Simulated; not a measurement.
# Mn2Ga2S4, r2SCAN: a self-consistent calculation at fixed positions

Program: an electronic-structure code (development build), plane waves with its own PAW datasets. The cell is a known structure type with other elements put in, at an estimated volume. It was generated, and needn't be a real material.

## Input

Lengths are in Å, energies in eV and positions fractional. Keys for the starting density, mixing and convergence are left out.

```yaml
crystal:
  lattice:
    - [0.0, 5.3103712, 0.0]
    - [5.3103712, 0.0, 0.0]
    - [2.6551856, 2.6551856, -5.20087385]
  atoms:
    - { symbol: Mn, position: [0.0, 0.0, 0.0] }
    - { symbol: Mn, position: [0.75, 0.25, 0.5] }
    - { symbol: Ga, position: [0.5, 0.5, 0.0] }
    - { symbol: Ga, position: [0.25, 0.75, 0.5] }
    - { symbol: S, position: [0.375, 0.37885, 0.75] }
    - { symbol: S, position: [0.62115, 0.125, 0.25] }
    - { symbol: S, position: [0.875, 0.87115, 0.75] }
    - { symbol: S, position: [0.12885, 0.625, 0.25] }
kpoints:
  mp_grid: { grid: [4, 4, 4], shift: [0.0, 0.0, 0.5] }
magnetization:
  spin_polarized: true
scf:
  occupations: { method: gaussian, width: 0.0167 }
hamiltonian:
  pseudopotentials: { kind: paw }
  xc: r2scan
basis:
  ecutwfc: 500
```

## Result

- Free energy: -19016.6490 eV per cell, -2377.0811 eV per atom (its zero depends on the PAW datasets)
- Energy extrapolated to zero smearing: -19016.6486 eV per cell
- Valence electrons: 80
- k-points at the start of the run: 11
- Spin: collinear
- Total spin moment of the cell: about 8.0 μB

Electrons near each atom are the smooth valence density's integral over a sphere (radii in Å: Mn 1.40, Ga 1.40, S 1.32). The spheres may overlap, only waves up to 11 Å⁻¹ are summed, and the values aren't ionic charges. The spin moments are the program's own, from other spheres that don't overlap.

| Atom | Electrons | Spin moment, μB |
|---|---|---|
| Mn 1 | 14.58 | 3.64 |
| Mn 2 | 14.58 | 3.64 |
| Ga 3 | 12.45 | -0.04 |
| Ga 4 | 12.45 | -0.04 |
| S 5 | 5.63 | 0.01 |
| S 6 | 5.63 | 0.01 |
| S 7 | 5.63 | 0.01 |
| S 8 | 5.63 | 0.01 |

Long-wave Fourier components of the smooth valence density, as its integral over the cell times exp(-iG·r), in electrons:

| h k l | d, Å | Re | Im |
|---|---|---|---|
| 0 1 0 | 4.730 | 1.65 | -1.65 |
| 0 1 1 | 4.730 | 1.65 | 1.65 |
| 1 0 0 | 4.730 | 1.65 | 1.65 |
| 1 0 1 | 4.730 | 1.65 | -1.65 |
| 1 1 0 | 3.044 | 39.2 | 10.9 |
| 1 1 2 | 3.044 | 39.2 | -10.9 |
| 1 -1 1 | 3.044 | 39.2 | 10.9 |
| 1 -1 -1 | 3.044 | 39.2 | -10.9 |
| 0 1 2 | 2.903 | 1.42 | -1.42 |
| 0 1 -1 | 2.903 | 1.42 | 1.42 |
| 1 0 2 | 2.903 | 1.42 | 1.42 |
| 1 0 -1 | 2.903 | 1.42 | -1.42 |
| 0 2 1 | 2.655 | 27.8 | 0.00 |
| 2 0 1 | 2.655 | 27.8 | 0.00 |

This state isn't known to be the ground state.
